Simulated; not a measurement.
# Li3ClO, BLYP: a self-consistent calculation at fixed positions

Program: an electronic-structure code (development build), plane waves with its own PAW datasets. The cell is a known structure type with other elements put in, at an estimated volume. It was generated, and needn't be a real material.

## Input

Lengths are in Å, energies in eV and positions fractional. Keys for the starting density, mixing and convergence are left out.

```yaml
crystal:
  lattice:
    - [3.93851, 0.0, 0.0]
    - [0.0, 3.93851, 0.0]
    - [0.0, 0.0, 3.93851]
  atoms:
    - { symbol: Li, position: [0.5, 0.0, 0.0] }
    - { symbol: Li, position: [0.0, 0.5, 0.0] }
    - { symbol: Li, position: [0.0, 0.0, 0.5] }
    - { symbol: Cl, position: [0.5, 0.5, 0.5] }
    - { symbol: O, position: [0.0, 0.0, 0.0] }
kpoints:
  mp_grid: { grid: [5, 5, 5], shift: [0.0, 0.0, 0.0] }
magnetization:
  spin_polarized: false
scf:
  occupations: { method: fermi_dirac }
  lower_state_search: "off"
hamiltonian:
  pseudopotentials: { kind: paw }
  xc: blyp
basis:
  ecutwfc: 420
```

## Result

- Free energy: -2276.1335 eV per cell, -455.2267 eV per atom (its zero depends on the PAW datasets)
- Energy extrapolated to zero smearing: -2276.1335 eV per cell
- Valence electrons: 22
- k-points at the start of the run: 10
- Spin: not polarised

Electrons near each atom are the smooth valence density's integral over a sphere (radii in Å: Li 1.40, Cl 1.28, O 0.95). The spheres may overlap, only waves up to 11 Å⁻¹ are summed, and the values aren't ionic charges.

| Atom | Electrons |
|---|---|
| Li 1 | 3.15 |
| Li 2 | 3.15 |
| Li 3 | 3.15 |
| Cl 4 | 6.26 |
| O 5 | 5.70 |

Long-wave Fourier components of the smooth valence density, as its integral over the cell times exp(-iG·r), in electrons:

| h k l | d, Å | Re | Im |
|---|---|---|---|
| 0 0 1 | 3.938 | 2.74 | 0.00 |
| 0 1 0 | 3.938 | 2.74 | 0.00 |
| 1 0 0 | 3.938 | 2.74 | 0.00 |
| 0 1 1 | 2.785 | 5.82 | 0.00 |
| 0 1 -1 | 2.785 | 5.82 | 0.00 |
| 1 0 1 | 2.785 | 5.82 | 0.00 |
| 1 0 -1 | 2.785 | 5.82 | 0.00 |
| 1 1 0 | 2.785 | 5.82 | 0.00 |
| 1 -1 0 | 2.785 | 5.82 | 0.00 |
| 1 1 1 | 2.274 | -3.35 | 0.00 |
| 1 1 -1 | 2.274 | -3.35 | 0.00 |
| 1 -1 1 | 2.274 | -3.35 | 0.00 |
| 1 -1 -1 | 2.274 | -3.35 | 0.00 |
| 0 0 2 | 1.969 | 8.69 | 0.00 |

This state isn't known to be the ground state.
